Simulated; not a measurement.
# CaSnB2C6, a composed functional +U: a self-consistent calculation at fixed positions

Program: an electronic-structure code (development build), plane waves with its own PAW datasets. The cell is a known structure type with other elements put in, at an estimated volume. It was generated, and needn't be a real material.

## Input

Lengths are in Å, energies in eV and positions fractional. Keys for the starting density, mixing and convergence are left out.

```yaml
crystal:
  lattice:
    - [2.375128, 4.113841, 0.0]
    - [-2.375128, 4.113841, 0.0]
    - [-2.375128, 1.371277, 5.241122]
  atoms:
    - { symbol: Ca, position: [0.0, 0.0, 0.0] }
    - { symbol: Sn, position: [0.5, 0.0, 0.5] }
    - { symbol: B, position: [0.2395, 0.521, 0.7185] }
    - { symbol: B, position: [0.7605, 0.479, 0.2815] }
    - { symbol: C, position: [0.508, 0.219, 0.7251] }
    - { symbol: C, position: [0.273, 0.7829, 0.7251] }
    - { symbol: C, position: [0.9441, 0.5479, 0.7251] }
    - { symbol: C, position: [0.492, 0.781, 0.2749] }
    - { symbol: C, position: [0.727, 0.2171, 0.2749] }
    - { symbol: C, position: [0.0559, 0.4521, 0.2749] }
kpoints:
  mp_grid: { grid: [5, 5, 4], shift: [0.0, 0.0, 0.0] }
magnetization:
  spin_polarized: false
scf:
  occupations: { method: fermi_dirac }
  lower_state_search: "off"
hamiltonian:
  pseudopotentials: { kind: paw }
  xc:
    exchange: { pbe: { weight: 1.0, kappa: 1.048, mu: 0.1208 } }
    correlation: pbe
  hubbard:
    projectors: all-electron-ortho-atomic
    sites: [{ species: C, l: p, u_eff: 2.98 }]
basis:
  ecutwfc: 420
```

## Result

- Free energy: -9471.5541 eV per cell, -947.1554 eV per atom (its zero depends on the PAW datasets)
- Energy extrapolated to zero smearing: -9471.4732 eV per cell
- Valence electrons: 54
- k-points at the start of the run: 51
- Spin: not polarised

Electrons near each atom are the smooth valence density's integral over a sphere (radii in Å: Ca 1.40, Sn 1.40, B 1.15, C 1.06). The spheres may overlap, only waves up to 11 Å⁻¹ are summed, and the values aren't ionic charges.

| Atom | Electrons |
|---|---|
| Ca 1 | 9.00 |
| Sn 2 | 13.64 |
| B 3 | 5.08 |
| B 4 | 5.08 |
| C 5 | 4.00 |
| C 6 | 4.00 |
| C 7 | 4.00 |
| C 8 | 4.00 |
| C 9 | 4.00 |
| C 10 | 4.00 |

Eigenvalues of the Hubbard occupation matrices (for one spin):

- C 5 2p: 0.31 0.57 0.69
- C 6 2p: 0.31 0.57 0.69
- C 7 2p: 0.31 0.57 0.69
- C 8 2p: 0.31 0.57 0.69
- C 9 2p: 0.31 0.57 0.69
- C 10 2p: 0.31 0.57 0.69

Long-wave Fourier components of the smooth valence density, as its integral over the cell times exp(-iG·r), in electrons:

| h k l | d, Å | Re | Im |
|---|---|---|---|
| 0 0 1 | 5.241 | -7.29 | 0.00 |
| 0 1 1 | 3.980 | -3.88 | 0.00 |
| 1 0 0 | 3.980 | -3.88 | 0.00 |
| 1 1 0 | 3.980 | -3.88 | 0.00 |
| 1 0 -1 | 3.645 | 9.40 | 0.00 |
| 0 1 0 | 3.645 | 9.40 | 0.00 |
| 1 1 1 | 3.645 | 9.40 | 0.00 |
| 0 1 2 | 2.842 | 18.6 | 0.00 |
| 1 0 1 | 2.842 | 18.6 | 0.00 |
| 1 1 -1 | 2.842 | 18.6 | 0.00 |
| 0 0 2 | 2.621 | -1.27 | 0.00 |
| 1 0 -2 | 2.498 | 0.06 | 0.00 |
| 0 1 -1 | 2.498 | 0.07 | 0.00 |
| 1 1 2 | 2.498 | 0.07 | 0.00 |

This state isn't known to be the ground state.
